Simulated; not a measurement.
# N2CAsH7, r2SCAN: a self-consistent calculation at fixed positions

Program: an electronic-structure code (development build), plane waves with its own PAW datasets. The system is an isolated atom, molecule or cluster in a periodic box.

## Input

Lengths are in Å, energies in eV and positions fractional. Keys for the starting density, mixing and convergence are left out.

```yaml
crystal:
  lattice:
    - [11.527975, 0.0, 0.0]
    - [0.0, 10.726921, 0.0]
    - [0.0, 0.0, 9.380632]
  atoms:
    - { symbol: "N", position: [0.633514064, 0.459561083, 0.546391486] }
    - { symbol: C, position: [0.526155612, 0.423426964, 0.469297887] }
    - { symbol: As, position: [0.388866852, 0.460239982, 0.586388665] }
    - { symbol: "N", position: [0.413433564, 0.635869977, 0.59624724] }
    - { symbol: H, position: [0.647969315, 0.550804644, 0.519501714] }
    - { symbol: H, position: [0.695915594, 0.406620985, 0.506367649] }
    - { symbol: H, position: [0.520398648, 0.474276634, 0.373693099] }
    - { symbol: H, position: [0.528728676, 0.3267925, 0.44527212] }
    - { symbol: H, position: [0.304084406, 0.463281481, 0.466353956] }
    - { symbol: H, position: [0.336678272, 0.6732075, 0.626306901] }
    - { symbol: H, position: [0.425021891, 0.666195647, 0.494146084] }
kpoints:
  mp_grid: { grid: [1, 1, 1], shift: [0.0, 0.0, 0.0] }
magnetization:
  spin_polarized: false
scf:
  occupations: { method: fixed }
  lower_state_search: "off"
hamiltonian:
  pseudopotentials: { kind: paw }
  xc: r2scan
basis:
  ecutwfc: 500
```

## Result

- Free energy: -5997.7660 eV per cell, -545.2515 eV per atom (its zero depends on the PAW datasets)
- Valence electrons: 36
- k-points at the start of the run: 1
- Spin: not polarised

Electrons near each atom are the smooth valence density's integral over a sphere (radii in Å: N 1.02, C 1.06, As 1.40, H 0.66). The spheres may overlap, only waves up to 11 Å⁻¹ are summed, and the values aren't ionic charges.

| Atom | Electrons |
|---|---|
| N 1 | 5.47 |
| C 2 | 4.61 |
| As 3 | 14.59 |
| N 4 | 5.31 |
| H 5 | 0.96 |
| H 6 | 1.02 |
| H 7 | 0.94 |
| H 8 | 0.92 |
| H 9 | 0.74 |
| H 10 | 0.98 |
| H 11 | 0.97 |

Long-wave Fourier components of the smooth valence density, as its integral over the cell times exp(-iG·r), in electrons:

| h k l | d, Å | Re | Im |
|---|---|---|---|
| 1 0 0 | 11.528 | -26.9 | -7.78 |
| 0 1 0 | 10.727 | -30.3 | -2.72 |
| 0 0 1 | 9.381 | -30.3 | 10.6 |
| 1 1 0 | 7.853 | 24.4 | 8.13 |
| 1 -1 0 | 7.853 | 20.5 | 4.26 |
| 1 0 1 | 7.276 | 28.0 | -1.88 |
| 1 0 -1 | 7.276 | 17.3 | 13.3 |
| 0 1 1 | 7.061 | 24.4 | -6.21 |
| 0 1 -1 | 7.061 | 26.8 | 11.7 |
| 1 1 1 | 6.021 | -23.7 | 0.36 |
| 1 1 -1 | 6.021 | -17.5 | -13.4 |
| 1 -1 1 | 6.021 | -22.7 | 3.28 |
| 1 -1 -1 | 6.021 | -11.8 | -8.42 |
| 2 0 0 | 5.764 | 7.46 | 11.5 |

This state isn't known to be the ground state.
